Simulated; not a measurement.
# As2Na6, a composed functional: a self-consistent calculation at fixed positions

Program: an electronic-structure code (development build), plane waves with its own PAW datasets. The cell is a known structure type with other elements put in, at an estimated volume. It was generated, and needn't be a real material.

## Input

Lengths are in Å, energies in eV and positions fractional. Keys for the starting density, mixing and convergence are left out.

```yaml
crystal:
  lattice:
    - [5.067071, 0.0, 0.0]
    - [-2.533536, 4.388216, 0.0]
    - [0.0, 0.0, 8.950809]
  atoms:
    - { symbol: As, position: [0.3333, 0.6667, 0.25] }
    - { symbol: As, position: [0.6666, 0.3333, 0.75] }
    - { symbol: Na, position: [0.0, 0.0, 0.25] }
    - { symbol: Na, position: [0.0, 0.0, 0.75] }
    - { symbol: Na, position: [0.3333, 0.6667, 0.583] }
    - { symbol: Na, position: [0.6666, 0.3333, 0.083] }
    - { symbol: Na, position: [0.3333, 0.6667, 0.917] }
    - { symbol: Na, position: [0.6667, 0.3334, 0.417] }
kpoints:
  mp_grid: { grid: [3, 3, 1], shift: [0, 0, 0] }
magnetization:
  spin_polarized: false
scf:
  occupations: { method: fermi_dirac }
hamiltonian:
  pseudopotentials: { kind: paw }
  xc: { exchange: pbe, correlation: pbe, exx: { coeff: 0.309 } }
basis:
  ecutwfc: 420
```

## Result

The hybrid ran on the mesh above. Its free energy and density were then corrected to a 4×4×2 mesh, by adding the change that a PBE run showed between the two meshes.

- Free energy: -18639.4525 eV per cell, -2329.9316 eV per atom (its zero depends on the PAW datasets)
- Valence electrons: 84
- k-points at the start of the run: 5
- Spin: not polarised

Electrons near each atom are the smooth valence density's integral over a sphere (radii in Å: As 1.40, Na 1.40). The spheres may overlap, only waves up to 11 Å⁻¹ are summed, and the values aren't ionic charges.

| Atom | Electrons |
|---|---|
| As 1 | 13.99 |
| As 2 | 13.99 |
| Na 3 | 8.32 |
| Na 4 | 8.32 |
| Na 5 | 8.27 |
| Na 6 | 8.26 |
| Na 7 | 8.26 |
| Na 8 | 8.27 |

Long-wave Fourier components of the smooth valence density, as its integral over the cell times exp(-iG·r), in electrons:

| h k l | d, Å | Re | Im |
|---|---|---|---|
| 0 0 2 | 4.475 | -25.2 | 0.00 |
| 0 1 0 | 4.388 | -12.6 | 0.00 |
| 1 -1 0 | 4.388 | -12.6 | -0.01 |
| 1 0 0 | 4.388 | -12.6 | -0.01 |
| 0 1 1 | 3.940 | 7.98 | 0.00 |
| 0 1 -1 | 3.940 | -7.98 | 0.00 |
| 1 -1 1 | 3.940 | 7.98 | 0.00 |
| 1 -1 -1 | 3.940 | -7.98 | 0.00 |
| 1 0 1 | 3.940 | -7.98 | -0.01 |
| 1 0 -1 | 3.940 | 7.98 | 0.00 |
| 0 1 2 | 3.133 | -10.1 | 0.00 |
| 0 1 -2 | 3.133 | -10.1 | 0.00 |
| 1 -1 2 | 3.133 | -10.1 | 0.00 |
| 1 -1 -2 | 3.133 | -10.1 | 0.00 |

This state isn't known to be the ground state.
